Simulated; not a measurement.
# Gd6Cl5C3, PBE: a self-consistent calculation at fixed positions

Program: an electronic-structure code (development build), plane waves with its own PAW datasets. The cell matches entry 1530765 of the Crystallography Open Database, at 1.014 times its volume per atom.

## Input

Lengths are in Å, energies in eV and positions fractional. Keys for the starting density, mixing and convergence are left out.

```yaml
crystal:
  lattice:
    - [0.0, 3.714133, 0.0]
    - [8.382896, -1.857067, 0.0]
    - [-0.404859, 1.857067, -10.11646]
  atoms:
    - { symbol: Gd, position: [0.68483, 0.82338, 0.45372] }
    - { symbol: Gd, position: [0.31517, 0.17662, 0.54628] }
    - { symbol: Cl, position: [0.6265, 0.3805, 0.1275] }
    - { symbol: Cl, position: [0.3735, 0.6195, 0.8725] }
    - { symbol: Cl, position: [0.255, 0.7492, 0.2392] }
    - { symbol: Cl, position: [0.745, 0.2508, 0.7608] }
    - { symbol: Gd, position: [0.04651, 0.43185, 0.33883] }
    - { symbol: Gd, position: [0.95349, 0.56815, 0.66117] }
    - { symbol: C, position: [0.124, 0.877, 0.629] }
    - { symbol: C, position: [0.876, 0.123, 0.371] }
    - { symbol: C, position: [0.5, 0.5, 0.5] }
    - { symbol: Cl, position: [0.0, 0.0, 0.0] }
    - { symbol: Gd, position: [0.4308, 0.07692, 0.21532] }
    - { symbol: Gd, position: [0.5692, 0.92308, 0.78468] }
kpoints:
  mp_grid: { grid: [5, 2, 2], shift: [0.5, 0.0, 0.5] }
magnetization:
  spin_polarized: false
scf:
  occupations: { method: fermi_dirac }
  lower_state_search: "off"
hamiltonian:
  pseudopotentials: { kind: paw }
  xc: pbe
basis:
  ecutwfc: 420
```

## Result

- Free energy: -62119.4073 eV per cell, -4437.1005 eV per atom (its zero depends on the PAW datasets)
- Energy extrapolated to zero smearing: -62116.9794 eV per cell
- Valence electrons: 155
- k-points at the start of the run: 10
- Spin: not polarised

Electrons near each atom are the smooth valence density's integral over a sphere (radii in Å: Gd 1.40, Cl 1.28, C 1.06). The spheres may overlap, only waves up to 11 Å⁻¹ are summed, and the values aren't ionic charges.

| Atom | Electrons |
|---|---|
| Gd 1 | 15.85 |
| Gd 2 | 15.85 |
| Cl 3 | 6.24 |
| Cl 4 | 6.24 |
| Cl 5 | 6.26 |
| Cl 6 | 6.26 |
| Gd 7 | 15.87 |
| Gd 8 | 15.87 |
| C 9 | 3.60 |
| C 10 | 3.60 |
| C 11 | 3.56 |
| Cl 12 | 6.26 |
| Gd 13 | 15.91 |
| Gd 14 | 15.91 |

Long-wave Fourier components of the smooth valence density, as its integral over the cell times exp(-iG·r), in electrons:

| h k l | d, Å | Re | Im |
|---|---|---|---|
| 0 0 1 | 10.117 | -35.6 | 0.00 |
| 0 1 0 | 8.376 | 12.4 | 0.00 |
| 0 1 -1 | 6.582 | 22.4 | 0.00 |
| 0 1 1 | 6.329 | -7.30 | 0.00 |
| 0 0 2 | 5.058 | -17.0 | 0.00 |
| 0 1 -2 | 4.409 | 10.1 | 0.00 |
| 0 1 2 | 4.255 | -8.32 | 0.00 |
| 0 2 0 | 4.188 | 15.4 | 0.00 |
| 0 2 -1 | 3.925 | 6.40 | 0.00 |
| 0 2 1 | 3.816 | 13.7 | 0.00 |
| 1 0 0 | 3.575 | -9.09 | 0.00 |
| 1 -1 1 | 3.575 | -9.09 | 0.00 |
| 1 -1 0 | 3.564 | -18.1 | 0.00 |
| 1 0 1 | 3.564 | -18.1 | 0.00 |

This state isn't known to be the ground state.
